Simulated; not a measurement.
# O6B2Sc2, a composed functional: a self-consistent calculation at fixed positions

Program: an electronic-structure code (development build), plane waves with its own PAW datasets. The cell is disordered. It was generated, and needn't be a real material.

## Input

Lengths are in Å, energies in eV and positions fractional. Keys for the starting density, mixing and convergence are left out.

```yaml
crystal:
  lattice:
    - [4.5546, -0.55676, -0.195827]
    - [-0.597604, 4.455501, 0.360143]
    - [0.153788, 0.166217, 5.088792]
  atoms:
    - { symbol: O, position: [0.03686, 0.147995, 0.03837] }
    - { symbol: O, position: [0.129297, 0.982853, 0.449667] }
    - { symbol: O, position: [0.914383, 0.897281, 0.752156] }
    - { symbol: O, position: [0.469912, 0.25732, 0.450688] }
    - { symbol: O, position: [0.052702, 0.771098, 0.126267] }
    - { symbol: O, position: [0.742175, 0.151804, 0.277863] }
    - { symbol: B, position: [0.616114, 0.686583, 0.543549] }
    - { symbol: B, position: [0.339424, 0.045431, 0.776514] }
    - { symbol: Sc, position: [0.056737, 0.444348, 0.610757] }
    - { symbol: Sc, position: [0.514749, 0.624338, 0.058693] }
kpoints:
  mp_grid: { grid: [4, 4, 4], shift: [0.0, 0.0, 0.0] }
magnetization:
  spin_polarized: false
scf:
  occupations: { method: gaussian, width: 0.062 }
  lower_state_search: "off"
hamiltonian:
  pseudopotentials: { kind: paw }
  xc: { exchange: { rpw86: 0.43, pbe: 0.57 }, correlation: pbe }
basis:
  ecutwfc: 420
```

## Result

- Free energy: -8004.0214 eV per cell, -800.4021 eV per atom (its zero depends on the PAW datasets)
- Energy extrapolated to zero smearing: -8004.0152 eV per cell
- Valence electrons: 64
- k-points at the start of the run: 36
- Spin: not polarised

Electrons near each atom are the smooth valence density's integral over a sphere (radii in Å: O 0.95, B 1.15, Sc 1.40). The spheres may overlap, only waves up to 11 Å⁻¹ are summed, and the values aren't ionic charges.

| Atom | Electrons |
|---|---|
| O 1 | 5.45 |
| O 2 | 5.51 |
| O 3 | 5.59 |
| O 4 | 5.55 |
| O 5 | 5.46 |
| O 6 | 5.43 |
| B 7 | 2.46 |
| B 8 | 2.49 |
| Sc 9 | 9.52 |
| Sc 10 | 9.43 |

Long-wave Fourier components of the smooth valence density, as the integral over the cell of the density times exp(-iG·r), in electrons:

| h k l | d, Å | Re | Im |
|---|---|---|---|
| 0 0 1 | 5.064 | -2.35 | -3.16 |
| 1 0 0 | 4.441 | 9.48 | -2.22 |
| 0 1 0 | 4.336 | 3.54 | -0.42 |
| 1 -1 0 | 3.593 | 8.41 | 0.54 |
| 0 1 1 | 3.483 | -2.30 | 6.71 |
| 1 0 1 | 3.358 | 0.76 | 8.15 |
| 1 0 -1 | 3.320 | -3.85 | -3.32 |
| 0 1 -1 | 3.132 | 1.91 | 11.2 |
| 1 -1 -1 | 3.047 | 9.09 | 4.62 |
| 1 -1 1 | 2.826 | 4.23 | 7.93 |
| 1 1 0 | 2.770 | 7.56 | 1.44 |
| 0 0 2 | 2.532 | 6.88 | -8.69 |
| 1 1 1 | 2.512 | 7.02 | -14.7 |
| 1 1 -1 | 2.356 | 6.69 | 3.13 |

This state isn't known to be the ground state.
